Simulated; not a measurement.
# Zn2Te2N4H8, a composed functional: a self-consistent calculation at fixed positions

Program: an electronic-structure code (development build), plane waves with its own PAW datasets. The cell is a slab in vacuum. It was generated, and needn't be a real material.

## Input

Lengths are in Å, energies in eV and positions fractional. Keys for the starting density, mixing and convergence are left out.

```yaml
crystal:
  lattice:
    - [4.209761, 0.0, 0.0]
    - [-1.130394, -7.308838, 0.0]
    - [0.0, 0.0, 22.64573016]
  atoms:
    - { symbol: Zn, position: [0.772654, 0.542887, 0.45082213] }
    - { symbol: Zn, position: [0.237741, 0.48002, 0.60184488] }
    - { symbol: Te, position: [0.795578, 0.644359, 0.55795464] }
    - { symbol: Te, position: [0.226098, 0.367894, 0.41798471] }
    - { symbol: "N", position: [0.831671, 0.815347, 0.41540519] }
    - { symbol: "N", position: [0.172303, 0.196507, 0.56081448] }
    - { symbol: H, position: [0.81571, 0.804637, 0.3753467] }
    - { symbol: H, position: [0.182505, 0.18606, 0.51973376] }
    - { symbol: H, position: [0.070738, 0.885998, 0.42039413] }
    - { symbol: H, position: [0.943605, 0.164134, 0.56633929] }
    - { symbol: "N", position: [0.575952, 0.929474, 0.43851708] }
    - { symbol: "N", position: [0.370047, 0.0925, 0.58211512] }
    - { symbol: H, position: [0.616871, 0.924455, 0.48120781] }
    - { symbol: H, position: [0.416732, 0.113418, 0.6246533] }
    - { symbol: H, position: [0.769437, 0.056699, 0.43469252] }
    - { symbol: H, position: [0.275708, 0.975337, 0.57686183] }
kpoints:
  mp_grid: { grid: [4, 3, 1], shift: [0.5, 0.0, 0.0] }
magnetization:
  spin_polarized: false
scf:
  occupations: { method: fermi_dirac }
  lower_state_search: "off"
hamiltonian:
  pseudopotentials: { kind: paw }
  xc: { exchange: { rpbe: 0.8, pbe: 0.2 }, correlation: pbe }
efield:
  axis: 3
  dipole_correction: true
  amplitude: -0.117
basis:
  ecutwfc: 420
```

## Result

- Free energy: -22288.3717 eV per cell, -1393.0232 eV per atom (its zero depends on the PAW datasets)
- Energy extrapolated to zero smearing: -22288.3315 eV per cell
- Valence electrons: 84
- k-points at the start of the run: 6
- Spin: not polarised

Electrons near each atom are the smooth valence density's integral over a sphere (radii in Å: Zn 1.40, Te 1.40, N 1.02, H 0.66). The spheres may overlap, only waves up to 11 Å⁻¹ are summed, and the values aren't ionic charges.

| Atom | Electrons |
|---|---|
| Zn 1 | 11.41 |
| Zn 2 | 11.09 |
| Te 3 | 14.23 |
| Te 4 | 14.19 |
| N 5 | 5.44 |
| N 6 | 5.92 |
| H 7 | 1.19 |
| H 8 | 1.15 |
| H 9 | 0.88 |
| H 10 | 1.08 |
| N 11 | 5.22 |
| N 12 | 5.91 |
| H 13 | 1.05 |
| H 14 | 1.03 |
| H 15 | 0.78 |
| H 16 | 1.23 |

Long-wave Fourier components of the smooth valence density, as its integral over the cell times exp(-iG·r), in electrons:

| h k l | d, Å | Re | Im |
|---|---|---|---|
| 0 0 1 | 22.646 | -74.2 | 1.18 |
| 0 0 2 | 11.323 | 48.2 | -1.29 |
| 0 0 3 | 7.549 | -15.0 | -0.10 |
| 0 1 0 | 7.309 | -24.1 | 1.02 |
| 0 1 1 | 6.955 | 20.7 | -3.13 |
| 0 1 -1 | 6.955 | 21.4 | -0.12 |
| 0 1 2 | 6.141 | -12.4 | 4.92 |
| 0 1 -2 | 6.141 | -14.1 | 1.31 |
| 0 0 4 | 5.661 | -15.4 | 2.51 |
| 0 1 3 | 5.251 | 1.90 | -5.04 |
| 0 1 -3 | 5.251 | 4.88 | -4.32 |
| 0 0 5 | 4.529 | 35.4 | -4.87 |
| 0 1 4 | 4.476 | 7.21 | 3.01 |
| 0 1 -4 | 4.476 | 3.07 | 7.86 |

This state isn't known to be the ground state.
